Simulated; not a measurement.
# SbNaF6, r2SCAN: a self-consistent calculation at fixed positions

Program: an electronic-structure code (development build), plane waves with its own PAW datasets. The cell is a known structure type with other elements put in, at an estimated volume, with no exact symmetry. It was generated, and needn't be a real material.

## Input

Lengths are in Å, energies in eV and positions fractional. Keys for the starting density, mixing and convergence are left out.

```yaml
crystal:
  lattice:
    - [0.07470986, 4.32020132, 4.31607192]
    - [4.34911223, 0.03709158, 4.3536902]
    - [4.32802882, 4.3367362, 0.05817499]
  atoms:
    - { symbol: Sb, position: [0.009301, 0.997912, 0.990974] }
    - { symbol: Na, position: [0.507086, 0.497648, 0.498172] }
    - { symbol: F, position: [0.803702, 0.213963, 0.219496] }
    - { symbol: F, position: [0.219215, 0.787106, 0.233568] }
    - { symbol: F, position: [0.215436, 0.783808, 0.773333] }
    - { symbol: F, position: [0.768023, 0.216761, 0.797783] }
    - { symbol: F, position: [0.20909, 0.230762, 0.791443] }
    - { symbol: F, position: [0.753625, 0.784046, 0.240097] }
kpoints:
  mp_grid: { grid: [4, 4, 4], shift: [0.0, 0.5, 0.5] }
magnetization:
  spin_polarized: false
scf:
  occupations: { method: fermi_dirac, width: 0.0183 }
  lower_state_search: "off"
hamiltonian:
  pseudopotentials: { kind: paw }
  xc: r2scan
basis:
  ecutwfc: 500
```

## Result

- Free energy: -12850.1951 eV per cell, -1606.2744 eV per atom (its zero depends on the PAW datasets)
- Energy extrapolated to zero smearing: -12850.1951 eV per cell
- Valence electrons: 66
- k-points at the start of the run: 32
- Spin: not polarised

Electrons near each atom are the smooth valence density's integral over a sphere (radii in Å: Sb 1.40, Na 1.40, F 0.96). The spheres may overlap, only waves up to 11 Å⁻¹ are summed, and the values aren't ionic charges.

| Atom | Electrons |
|---|---|
| Sb 1 | 14.10 |
| Na 2 | 8.20 |
| F 3 | 6.76 |
| F 4 | 6.74 |
| F 5 | 6.78 |
| F 6 | 6.78 |
| F 7 | 6.78 |
| F 8 | 6.72 |

Long-wave Fourier components of the smooth valence density, as its integral over the cell times exp(-iG·r), in electrons:

| h k l | d, Å | Re | Im |
|---|---|---|---|
| 1 1 1 | 5.037 | 8.85 | 0.01 |
| 0 1 0 | 4.980 | 11.6 | -0.08 |
| 0 0 1 | 4.947 | 10.6 | 0.03 |
| 1 0 0 | 4.922 | 11.0 | -0.17 |
| 1 0 1 | 4.310 | 31.4 | 0.18 |
| 1 1 0 | 4.305 | 31.2 | -1.87 |
| 0 1 1 | 4.300 | 31.4 | -2.66 |
| 1 2 1 | 3.077 | 5.40 | 0.32 |
| 1 1 2 | 3.063 | 5.39 | 1.00 |
| 2 1 1 | 3.053 | 5.01 | -2.45 |
| 0 1 -1 | 3.039 | 5.89 | -1.96 |
| 1 -1 0 | 3.025 | 6.26 | 0.90 |
| 1 0 -1 | 3.009 | 5.95 | -1.30 |
| 1 2 2 | 2.620 | -0.75 | 0.10 |

This state isn't known to be the ground state.
